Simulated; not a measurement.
# LaTlGa3, PBE: a self-consistent calculation at fixed positions

Program: an electronic-structure code (development build), plane waves with its own PAW datasets. The cell is a known structure type with other elements put in, then strained and with its atoms displaced. It was generated, and needn't be a real material.

## Input

Lengths are in Å, energies in eV and positions fractional. Keys for the starting density, mixing and convergence are left out.

```yaml
crystal:
  lattice:
    - [0.030141, 4.556526, -0.001288]
    - [4.484596, 0.030141, -0.048069]
    - [2.317261, 2.294938, -5.511663]
  atoms:
    - { symbol: La, position: [0.144351, 0.178279, 0.70021] }
    - { symbol: Tl, position: [0.477413, 0.537905, 0.988368] }
    - { symbol: Ga, position: [0.874745, 0.420056, 0.225055] }
    - { symbol: Ga, position: [0.340618, 0.86581, 0.23248] }
    - { symbol: Ga, position: [0.772709, 0.756541, 0.497838] }
kpoints:
  mp_grid: { grid: [4, 5, 4], shift: [0.0, 0.0, 0.5] }
magnetization:
  spin_polarized: false
scf:
  occupations: { method: fermi_dirac }
  lower_state_search: "off"
hamiltonian:
  pseudopotentials: { kind: paw }
  xc: pbe
basis:
  ecutwfc: 420
```

## Result

- Free energy: -29044.0778 eV per cell, -5808.8156 eV per atom (its zero depends on the PAW datasets)
- Energy extrapolated to zero smearing: -29044.0387 eV per cell
- Valence electrons: 63
- k-points at the start of the run: 40
- Spin: not polarised

Electrons near each atom are the smooth valence density's integral over a sphere (radii in Å: La 1.40, Tl 1.40, Ga 1.40). The spheres may overlap, only waves up to 11 Å⁻¹ are summed, and the values aren't ionic charges.

| Atom | Electrons |
|---|---|
| La 1 | 8.15 |
| Tl 2 | 11.63 |
| Ga 3 | 12.07 |
| Ga 4 | 12.14 |
| Ga 5 | 12.08 |

Long-wave Fourier components of the smooth valence density, as its integral over the cell times exp(-iG·r), in electrons:

| h k l | d, Å | Re | Im |
|---|---|---|---|
| 0 0 1 | 5.486 | -0.34 | -14.7 |
| 1 0 1 | 4.208 | -7.78 | -8.85 |
| 1 0 0 | 4.207 | -2.01 | 2.87 |
| 0 1 1 | 4.182 | -2.71 | -2.58 |
| 0 1 0 | 4.119 | -7.97 | 9.97 |
| 1 1 1 | 3.217 | 2.97 | -4.79 |
| 1 -1 0 | 3.175 | 2.07 | -1.44 |
| 0 1 2 | 2.865 | -7.88 | 9.90 |
| 1 0 2 | 2.853 | -9.67 | 8.31 |
| 1 0 -1 | 2.852 | -9.63 | -8.82 |
| 0 1 -1 | 2.804 | -12.9 | -8.94 |
| 1 1 2 | 2.795 | -7.25 | 21.5 |
| 1 -1 -1 | 2.766 | -1.42 | -17.7 |
| 1 1 0 | 2.756 | -3.80 | -18.7 |

This state isn't known to be the ground state.
